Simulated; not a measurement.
# Cs2Br4Pd, r2SCAN with spin-orbit coupling: a self-consistent calculation at fixed positions

Program: an electronic-structure code (development build), plane waves with its own PAW datasets. The cell is a known structure type with other elements put in, at an estimated volume. It was generated, and needn't be a real material.

## Input

Lengths are in Å, energies in eV and positions fractional. Keys for the starting density, mixing and convergence are left out.

```yaml
crystal:
  lattice:
    - [0.0, 5.271845, 0.0]
    - [5.271845, 0.0, 0.0]
    - [2.635922, 2.635922, -8.998862]
  atoms:
    - { symbol: Cs, position: [0.358, 0.358, 0.284] }
    - { symbol: Cs, position: [0.642, 0.642, 0.716] }
    - { symbol: Br, position: [0.5, 0.0, 0.0] }
    - { symbol: Br, position: [0.0, 0.5, 0.0] }
    - { symbol: Pd, position: [0.0, 0.0, 0.0], spin: 1, spin_axis: [0.75876, -0.38801, -0.5232] }
    - { symbol: Br, position: [0.137, 0.137, 0.726] }
    - { symbol: Br, position: [0.863, 0.863, 0.274] }
kpoints:
  mp_grid: { grid: [4, 4, 2], shift: [0.0, 0.0, 0.5] }
magnetization:
  noncollinear: true
  spin_orbit: true
scf:
  occupations: { method: fermi_dirac, width: 0.0231 }
hamiltonian:
  pseudopotentials: { kind: paw_fr }
  xc: r2scan
basis:
  ecutwfc: 500
```

## Result

- Free energy: -29491.6899 eV per cell, -4213.0986 eV per atom (its zero depends on the PAW datasets)
- Energy extrapolated to zero smearing: -29491.6898 eV per cell
- Valence electrons: 64
- k-points at the start of the run: 16
- Spin: spinor wavefunctions
- Total spin moment of the cell: about (0.8, -0.4, -0.5) μB

Electrons near each atom are the smooth valence density's integral over a sphere (radii in Å: Cs 1.40, Br 1.40, Pd 1.40). The spheres may overlap, only waves up to 11 Å⁻¹ are summed, and the values aren't ionic charges. The spin moments are the program's own, under a smooth weight round each atom that overlaps its neighbours', so an atom can show some of a neighbour's spin and they needn't add up to the total.

| Atom | Electrons | Spin moment (x, y, z), μB |
|---|---|---|
| Cs 1 | 6.68 | 0.00, 0.00, 0.00 |
| Cs 2 | 6.68 | 0.00, 0.00, 0.00 |
| Br 3 | 6.14 | 0.07, -0.03, -0.05 |
| Br 4 | 6.14 | 0.07, -0.04, -0.05 |
| Pd 5 | 17.23 | 0.41, -0.21, -0.28 |
| Br 6 | 6.16 | 0.04, -0.02, -0.02 |
| Br 7 | 6.16 | 0.04, -0.02, -0.02 |

Long-wave Fourier components of the smooth valence density, as its integral over the cell times exp(-iG·r), in electrons:

| h k l | d, Å | Re | Im |
|---|---|---|---|
| 0 0 1 | 8.999 | 24.7 | 0.00 |
| 0 1 0 | 5.059 | 14.6 | 0.00 |
| 1 0 0 | 5.059 | 14.6 | 0.00 |
| 0 1 1 | 5.059 | 14.6 | 0.00 |
| 1 0 1 | 5.059 | 14.6 | 0.00 |
| 0 0 2 | 4.499 | 5.13 | 0.00 |
| 0 1 -1 | 3.960 | 14.6 | 0.00 |
| 1 0 -1 | 3.960 | 14.6 | 0.00 |
| 0 1 2 | 3.960 | 14.6 | 0.00 |
| 1 0 2 | 3.960 | 14.6 | 0.00 |
| 1 -1 0 | 3.728 | 21.9 | 0.00 |
| 1 1 1 | 3.728 | 21.9 | 0.00 |
| 1 1 0 | 3.444 | 2.75 | 0.00 |
| 1 -1 1 | 3.444 | 2.75 | 0.00 |

This state isn't known to be the ground state.
